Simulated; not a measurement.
# KIr4O8, PBE: a self-consistent calculation at fixed positions

Program: an electronic-structure code (development build), plane waves with its own PAW datasets. The cell is strained, with displaced atoms. It was generated, and needn't be a real material.

## Input

Lengths are in Å, energies in eV and positions fractional. Keys for the starting density, mixing and convergence are left out.

```yaml
crystal:
  lattice:
    - [0.015621, -0.010058, 3.167082]
    - [5.162644, -5.202609, 1.624507]
    - [5.053601, 5.109188, -1.574666]
  atoms:
    - { symbol: K, position: [0.413761, 0.997726, 0.995713] }
    - { symbol: Ir, position: [0.176439, 0.194721, 0.534471] }
    - { symbol: Ir, position: [0.364446, 0.469383, 0.194231] }
    - { symbol: Ir, position: [0.815594, 0.826416, 0.487409] }
    - { symbol: Ir, position: [0.596628, 0.524823, 0.808197] }
    - { symbol: O, position: [0.531249, 0.308914, 0.392765] }
    - { symbol: O, position: [0.827421, 0.629039, 0.282609] }
    - { symbol: O, position: [0.414129, 0.712493, 0.614297] }
    - { symbol: O, position: [0.172934, 0.405736, 0.691107] }
    - { symbol: O, position: [0.806106, 0.066966, 0.643104] }
    - { symbol: O, position: [0.861572, 0.353271, 0.063228] }
    - { symbol: O, position: [0.182179, 0.945311, 0.355917] }
    - { symbol: O, position: [0.176103, 0.644597, 0.967211] }
kpoints:
  mp_grid: { grid: [6, 3, 3], shift: [0.0, 0.0, 0.5] }
magnetization:
  spin_polarized: false
scf:
  occupations: { method: fermi_dirac }
  lower_state_search: "off"
hamiltonian:
  pseudopotentials: { kind: paw }
  xc: pbe
basis:
  ecutwfc: 420
```

## Result

- Free energy: -53808.1567 eV per cell, -4139.0890 eV per atom (its zero depends on the PAW datasets)
- Energy extrapolated to zero smearing: -53808.0198 eV per cell
- Valence electrons: 125
- k-points at the start of the run: 28
- Spin: not polarised

Electrons near each atom are the smooth valence density's integral over a sphere (radii in Å: K 1.40, Ir 1.40, O 0.95). The spheres may overlap, only waves up to 11 Å⁻¹ are summed, and the values aren't ionic charges.

| Atom | Electrons |
|---|---|
| K 1 | 7.81 |
| Ir 2 | 16.41 |
| Ir 3 | 16.48 |
| Ir 4 | 16.32 |
| Ir 5 | 16.42 |
| O 6 | 5.77 |
| O 7 | 5.66 |
| O 8 | 5.74 |
| O 9 | 5.84 |
| O 10 | 5.73 |
| O 11 | 5.66 |
| O 12 | 5.65 |
| O 13 | 5.65 |

Long-wave Fourier components of the smooth valence density, as its integral over the cell times exp(-iG·r), in electrons:

| h k l | d, Å | Re | Im |
|---|---|---|---|
| 0 1 0 | 7.320 | -18.4 | -0.47 |
| 0 0 1 | 7.188 | -19.7 | 1.00 |
| 0 1 -1 | 5.150 | -21.1 | 0.19 |
| 0 1 1 | 5.107 | -21.1 | 2.15 |
| 0 2 0 | 3.660 | 10.1 | 3.12 |
| 0 0 2 | 3.594 | 9.39 | -5.34 |
| 0 2 -1 | 3.272 | 13.6 | -3.28 |
| 0 2 1 | 3.251 | 36.2 | -2.84 |
| 0 1 -2 | 3.237 | 37.3 | -1.03 |
| 0 1 2 | 3.216 | 17.5 | 0.90 |
| 1 1 0 | 3.033 | 1.17 | 0.66 |
| 1 1 -1 | 3.032 | -0.52 | -6.06 |
| 1 0 0 | 3.022 | -6.28 | -6.07 |
| 1 0 -1 | 3.017 | -5.76 | -0.99 |

This state isn't known to be the ground state.
